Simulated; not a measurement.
# Cd6Lu2, r2SCAN: a self-consistent calculation at fixed positions

Program: an electronic-structure code (development build), plane waves with its own PAW datasets. The cell is a known structure type with other elements put in, at an estimated volume, with no exact symmetry. It was generated, and needn't be a real material.

## Input

Lengths are in Å, energies in eV and positions fractional. Keys for the starting density, mixing and convergence are left out.

```yaml
crystal:
  lattice:
    - [3.58724416, 5.33407663, 0.02422507]
    - [3.61707063, -5.35432584, 0.00291217]
    - [-0.01813381, -0.00966824, -4.85599234]
  atoms:
    - { symbol: Cd, position: [0.331873, 0.217266, 0.690519] }
    - { symbol: Cd, position: [0.734863, 0.927805, 0.245627] }
    - { symbol: Cd, position: [0.068058, 0.287203, 0.212044] }
    - { symbol: Cd, position: [0.887525, 0.716778, 0.720549] }
    - { symbol: Lu, position: [0.285715, 0.618733, 0.743984] }
    - { symbol: Lu, position: [0.63018, 0.321901, 0.232992] }
    - { symbol: Cd, position: [0.861452, 0.150889, 0.779349] }
    - { symbol: Cd, position: [0.162943, 0.798947, 0.336868] }
kpoints:
  mp_grid: { grid: [3, 3, 4], shift: [0.0, 0.0, 0.0] }
magnetization:
  spin_polarized: false
scf:
  occupations: { method: gaussian, width: 0.2067 }
  lower_state_search: "off"
hamiltonian:
  pseudopotentials: { kind: paw }
  xc: r2scan
basis:
  ecutwfc: 500
```

## Result

- Free energy: -79094.6340 eV per cell, -9886.8292 eV per atom (its zero depends on the PAW datasets)
- Energy extrapolated to zero smearing: -79094.5963 eV per cell
- Valence electrons: 170
- k-points at the start of the run: 19
- Spin: not polarised

Electrons near each atom are the smooth valence density's integral over a sphere (radii in Å: Cd 1.40, Lu 1.40). The spheres may overlap, only waves up to 11 Å⁻¹ are summed, and the values aren't ionic charges.

| Atom | Electrons |
|---|---|
| Cd 1 | 18.92 |
| Cd 2 | 18.94 |
| Cd 3 | 19.06 |
| Cd 4 | 18.90 |
| Lu 5 | 22.89 |
| Lu 6 | 22.77 |
| Cd 7 | 18.99 |
| Cd 8 | 18.96 |

Long-wave Fourier components of the smooth valence density, as its integral over the cell times exp(-iG·r), in electrons:

| h k l | d, Å | Re | Im |
|---|---|---|---|
| 0 1 0 | 5.989 | 1.60 | -12.0 |
| 1 0 0 | 5.958 | 20.0 | -0.68 |
| 1 -1 0 | 5.344 | -3.44 | 8.91 |
| 0 0 1 | 4.856 | -9.10 | 1.34 |
| 1 0 -1 | 3.780 | -21.3 | 9.12 |
| 0 1 -1 | 3.779 | 11.9 | -1.34 |
| 0 1 1 | 3.765 | -16.1 | -24.4 |
| 1 0 1 | 3.749 | 21.9 | 17.1 |
| 1 1 0 | 3.602 | 19.7 | 33.4 |
| 1 -1 -1 | 3.601 | 6.58 | 4.34 |
| 1 -1 1 | 3.587 | -7.57 | 27.6 |
| 1 -2 0 | 3.201 | 2.39 | 20.5 |
| 2 -1 0 | 3.186 | 1.25 | 25.7 |
| 0 2 0 | 2.995 | -52.9 | -2.75 |

This state isn't known to be the ground state.
